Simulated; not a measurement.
# Zn2, PBE: a self-consistent calculation at fixed positions

Program: an electronic-structure code (development build), plane waves with its own PAW datasets. The system is an isolated atom, molecule or cluster in a periodic box.

## Input

Lengths are in Å, energies in eV and positions fractional. Keys for the starting density, mixing and convergence are left out.

```yaml
crystal:
  lattice:
    - [12.365495, 0.0, 0.0]
    - [0.0, 12.383008, 0.0]
    - [0.0, 0.0, 14.005137]
  atoms:
    - { symbol: Zn, position: [0.375113, 0.107859, 0.440294] }
    - { symbol: Zn, position: [0.420824, 0.284287, 0.279981] }
kpoints:
  mp_grid: { grid: [1, 1, 1], shift: [0.0, 0.0, 0.0] }
magnetization:
  spin_polarized: false
scf:
  occupations: { method: gaussian, width: 0.1717 }
  lower_state_search: "off"
hamiltonian:
  pseudopotentials: { kind: paw }
  xc: pbe
basis:
  ecutwfc: 420
```

## Result

- Free energy: -6635.9141 eV per cell, -3317.9570 eV per atom (its zero depends on the PAW datasets)
- Energy extrapolated to zero smearing: -6635.9141 eV per cell
- Valence electrons: 24
- k-points at the start of the run: 1
- Spin: not polarised

Electrons near each atom are the smooth valence density's integral over a sphere (radii in Å: Zn 1.40). The spheres may overlap, only waves up to 11 Å⁻¹ are summed, and the values aren't ionic charges.

| Atom | Electrons |
|---|---|
| Zn 1 | 10.84 |
| Zn 2 | 10.84 |

Long-wave Fourier components of the smooth valence density, as its integral over the cell times exp(-iG·r), in electrons:

| h k l | d, Å | Re | Im |
|---|---|---|---|
| 0 0 1 | 14.005 | -13.1 | -15.8 |
| 0 1 0 | 12.383 | 6.60 | -18.7 |
| 1 0 0 | 12.366 | -18.5 | -13.8 |
| 0 1 1 | 9.277 | -21.4 | 7.91 |
| 0 1 -1 | 9.277 | 5.76 | 9.61 |
| 1 0 1 | 9.270 | 1.09 | 21.4 |
| 1 0 -1 | 9.270 | 17.7 | -4.30 |
| 1 1 0 | 8.750 | -14.5 | 9.71 |
| 1 -1 0 | 8.750 | 6.21 | -19.9 |
| 1 1 1 | 7.421 | 21.0 | 6.22 |
| 1 1 -1 | 7.421 | 0.81 | -7.98 |
| 1 -1 1 | 7.421 | -12.6 | 5.17 |
| 1 -1 -1 | 7.421 | 12.1 | 18.6 |
| 0 0 2 | 7.003 | -2.19 | 11.6 |

This state isn't known to be the ground state.
